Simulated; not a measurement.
# O2GaLi, r2SCAN: a self-consistent calculation at fixed positions

Program: an electronic-structure code (development build), plane waves with its own PAW datasets. The cell is strained, with displaced atoms. It was generated, and needn't be a real material.

## Input

Lengths are in Å, energies in eV and positions fractional. Keys for the starting density, mixing and convergence are left out.

```yaml
crystal:
  lattice:
    - [2.84406, 0.060271, 0.049339]
    - [-1.369834, 2.533951, -0.014447]
    - [-1.322912, 0.84411, 4.911675]
  atoms:
    - { symbol: O, position: [0.226297, 0.782911, 0.720077] }
    - { symbol: O, position: [0.771516, 0.250953, 0.274793] }
    - { symbol: Ga, position: [0.497012, 0.489154, 0.516818] }
    - { symbol: Li, position: [0.003163, 0.036433, 0.977318] }
kpoints:
  mp_grid: { grid: [7, 7, 4], shift: [0.0, 0.0, 0.0] }
magnetization:
  spin_polarized: false
scf:
  occupations: { method: fermi_dirac, width: 0.1456 }
  lower_state_search: "off"
hamiltonian:
  pseudopotentials: { kind: paw }
  xc: r2scan
basis:
  ecutwfc: 500
```

## Result

- Free energy: -5135.7950 eV per cell, -1283.9487 eV per atom (its zero depends on the PAW datasets)
- Energy extrapolated to zero smearing: -5135.7950 eV per cell
- Valence electrons: 28
- k-points at the start of the run: 99
- Spin: not polarised

Electrons near each atom are the smooth valence density's integral over a sphere (radii in Å: O 0.95, Ga 1.40, Li 1.40). The spheres may overlap, only waves up to 11 Å⁻¹ are summed, and the values aren't ionic charges.

| Atom | Electrons |
|---|---|
| O 1 | 5.84 |
| O 2 | 5.75 |
| Ga 3 | 12.92 |
| Li 4 | 3.23 |

Long-wave Fourier components of the smooth valence density, as the integral over the cell of the density times exp(-iG·r), in electrons:

| h k l | d, Å | Re | Im |
|---|---|---|---|
| 0 0 1 | 4.931 | -10.4 | 1.38 |
| 0 1 0 | 2.522 | -5.71 | -1.01 |
| 1 0 0 | 2.507 | -5.32 | -0.20 |
| 0 0 2 | 2.465 | 2.18 | -1.46 |
| 0 1 1 | 2.426 | 1.98 | 0.26 |
| 1 -1 -1 | 2.400 | -6.81 | -0.37 |
| 1 0 -1 | 2.369 | 1.93 | 0.77 |
| 1 -1 0 | 2.337 | 2.27 | -0.86 |
| 1 0 1 | 2.121 | 15.1 | -0.30 |
| 0 1 -1 | 2.099 | 14.8 | -0.06 |
| 1 -1 -2 | 2.014 | 14.6 | 1.53 |
| 0 1 2 | 1.944 | -3.91 | 0.93 |
| 1 -1 1 | 1.908 | -3.04 | 1.83 |
| 1 0 -2 | 1.892 | -4.03 | -1.98 |

This state isn't known to be the ground state.
